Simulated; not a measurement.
# AgCd2Au, a composed functional: a self-consistent calculation at fixed positions

Program: an electronic-structure code (development build), plane waves with its own PAW datasets. The cell is strained, with displaced atoms. It was generated, and needn't be a real material.

## Input

Lengths are in Å, energies in eV and positions fractional. Keys for the starting density, mixing and convergence are left out.

```yaml
crystal:
  lattice:
    - [-0.05572, 3.27016, 3.44267]
    - [3.509207, 0.009333, 3.377617]
    - [3.552347, 3.248247, -0.033807]
  atoms:
    - { symbol: Ag, position: [0.99286, 0.968305, 0.99316] }
    - { symbol: Cd, position: [0.266647, 0.226381, 0.27444] }
    - { symbol: Cd, position: [0.760212, 0.780562, 0.716176] }
    - { symbol: Au, position: [0.498285, 0.491906, 0.501281] }
kpoints:
  mp_grid: { grid: [5, 5, 5], shift: [0.0, 0.0, 0.0] }
magnetization:
  spin_polarized: false
scf:
  occupations: { method: fermi_dirac, width: 0.1157 }
  lower_state_search: "off"
hamiltonian:
  pseudopotentials: { kind: paw }
  xc:
    exchange: { pbe: { weight: 1.0, kappa: 1.147, mu: 0.2235 } }
    correlation: pbesol
basis:
  ecutwfc: 420
```

## Result

- Free energy: -37331.7075 eV per cell, -9332.9269 eV per atom (its zero depends on the PAW datasets)
- Energy extrapolated to zero smearing: -37331.6923 eV per cell
- Valence electrons: 78
- k-points at the start of the run: 63
- Spin: not polarised

Electrons near each atom are the smooth valence density's integral over a sphere (radii in Å: Ag 1.40, Cd 1.40, Au 1.40). The spheres may overlap, only waves up to 11 Å⁻¹ are summed, and the values aren't ionic charges.

| Atom | Electrons |
|---|---|
| Ag 1 | 18.03 |
| Cd 2 | 18.74 |
| Cd 3 | 18.75 |
| Au 4 | 17.81 |

Long-wave Fourier components of the smooth valence density, as its integral over the cell times exp(-iG·r), in electrons:

| h k l | d, Å | Re | Im |
|---|---|---|---|
| 1 0 0 | 3.986 | -0.08 | 0.57 |
| 0 0 1 | 3.951 | -5.13 | 0.59 |
| 1 1 1 | 3.906 | 1.04 | 3.35 |
| 0 1 0 | 3.890 | 5.59 | 2.08 |
| 0 1 1 | 3.558 | -2.73 | 3.74 |
| 1 1 0 | 3.426 | -2.30 | 7.22 |
| 1 0 1 | 3.254 | -1.85 | 2.74 |
| 1 0 -1 | 2.503 | 43.4 | -2.42 |
| 1 2 1 | 2.434 | 41.1 | 3.69 |
| 1 -1 0 | 2.405 | 41.6 | -3.35 |
| 1 1 2 | 2.397 | 40.9 | 2.75 |
| 2 1 1 | 2.370 | 40.6 | 0.37 |
| 0 1 -1 | 2.349 | 39.6 | 1.05 |
| 1 -1 -1 | 2.140 | 1.27 | -1.57 |

This state isn't known to be the ground state.
